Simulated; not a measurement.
# Ta2O9CaBa3, r2SCAN: a self-consistent calculation at fixed positions

Program: an electronic-structure code (development build), plane waves with its own PAW datasets. The cell is a known structure type with other elements put in, at an estimated volume, with no exact symmetry. It was generated, and needn't be a real material.

## Input

Lengths are in Å, energies in eV and positions fractional. Keys for the starting density, mixing and convergence are left out.

```yaml
crystal:
  lattice:
    - [2.91163519, 5.05034866, -0.01683182]
    - [-2.916331, 5.05305994, -0.00426618]
    - [-0.01577582, -0.01529299, 7.29476693]
  atoms:
    - { symbol: Ta, position: [0.359642, 0.33374, 0.160447] }
    - { symbol: Ta, position: [0.669313, 0.681835, 0.838536] }
    - { symbol: O, position: [0.116873, 0.701962, 0.327587] }
    - { symbol: O, position: [0.139371, 0.193078, 0.311878] }
    - { symbol: O, position: [0.662913, 0.152465, 0.316091] }
    - { symbol: O, position: [0.864146, 0.347787, 0.669437] }
    - { symbol: O, position: [0.329197, 0.862857, 0.662282] }
    - { symbol: O, position: [0.862806, 0.819716, 0.686967] }
    - { symbol: Ca, position: [0.016189, 0.003521, 0.514478] }
    - { symbol: Ba, position: [0.976191, 0.005236, 0.983733] }
    - { symbol: O, position: [0.490238, 0.52743, 0.026405] }
    - { symbol: O, position: [0.002623, 0.521306, 0.005461] }
    - { symbol: O, position: [0.516523, 0.006811, 0.002853] }
    - { symbol: Ba, position: [0.378266, 0.309636, 0.661552] }
    - { symbol: Ba, position: [0.670993, 0.656221, 0.328032] }
kpoints:
  mp_grid: { grid: [4, 4, 3], shift: [0.0, 0.0, 0.0] }
magnetization:
  spin_polarized: false
scf:
  occupations: { method: fermi_dirac }
  lower_state_search: "off"
hamiltonian:
  pseudopotentials: { kind: paw }
  xc: r2scan
basis:
  ecutwfc: 500
```

## Result

- Free energy: -44742.7981 eV per cell, -2982.8532 eV per atom (its zero depends on the PAW datasets)
- Energy extrapolated to zero smearing: -44742.7980 eV per cell
- Valence electrons: 120
- k-points at the start of the run: 26
- Spin: not polarised

Electrons near each atom are the smooth valence density's integral over a sphere (radii in Å: Ta 1.40, O 0.95, Ca 1.40, Ba 1.40). The spheres may overlap, only waves up to 11 Å⁻¹ are summed, and the values aren't ionic charges.

| Atom | Electrons |
|---|---|
| Ta 1 | 11.65 |
| Ta 2 | 11.33 |
| O 3 | 5.67 |
| O 4 | 5.68 |
| O 5 | 5.76 |
| O 6 | 5.71 |
| O 7 | 5.75 |
| O 8 | 5.74 |
| Ca 9 | 9.51 |
| Ba 10 | 7.42 |
| O 11 | 5.81 |
| O 12 | 5.75 |
| O 13 | 5.81 |
| Ba 14 | 7.36 |
| Ba 15 | 7.39 |

Long-wave Fourier components of the smooth valence density, as its integral over the cell times exp(-iG·r), in electrons:

| h k l | d, Å | Re | Im |
|---|---|---|---|
| 0 0 1 | 7.295 | 4.79 | -0.45 |
| 1 1 0 | 5.052 | -2.97 | 2.08 |
| 0 1 0 | 5.050 | 0.42 | 1.18 |
| 1 0 0 | 5.046 | -0.10 | 2.70 |
| 1 0 -1 | 4.161 | -1.66 | 0.25 |
| 1 1 -1 | 4.161 | -23.4 | 5.04 |
| 0 1 1 | 4.155 | -23.4 | 4.42 |
| 0 1 -1 | 4.149 | 1.68 | -1.60 |
| 1 1 1 | 4.145 | 2.19 | 2.09 |
| 1 0 1 | 4.139 | -23.0 | 4.15 |
| 0 0 2 | 3.647 | -4.15 | -3.62 |
| 1 0 -2 | 2.964 | 14.8 | -4.85 |
| 1 1 -2 | 2.963 | 1.01 | 2.23 |
| 0 1 2 | 2.959 | -4.54 | 2.62 |

This state isn't known to be the ground state.
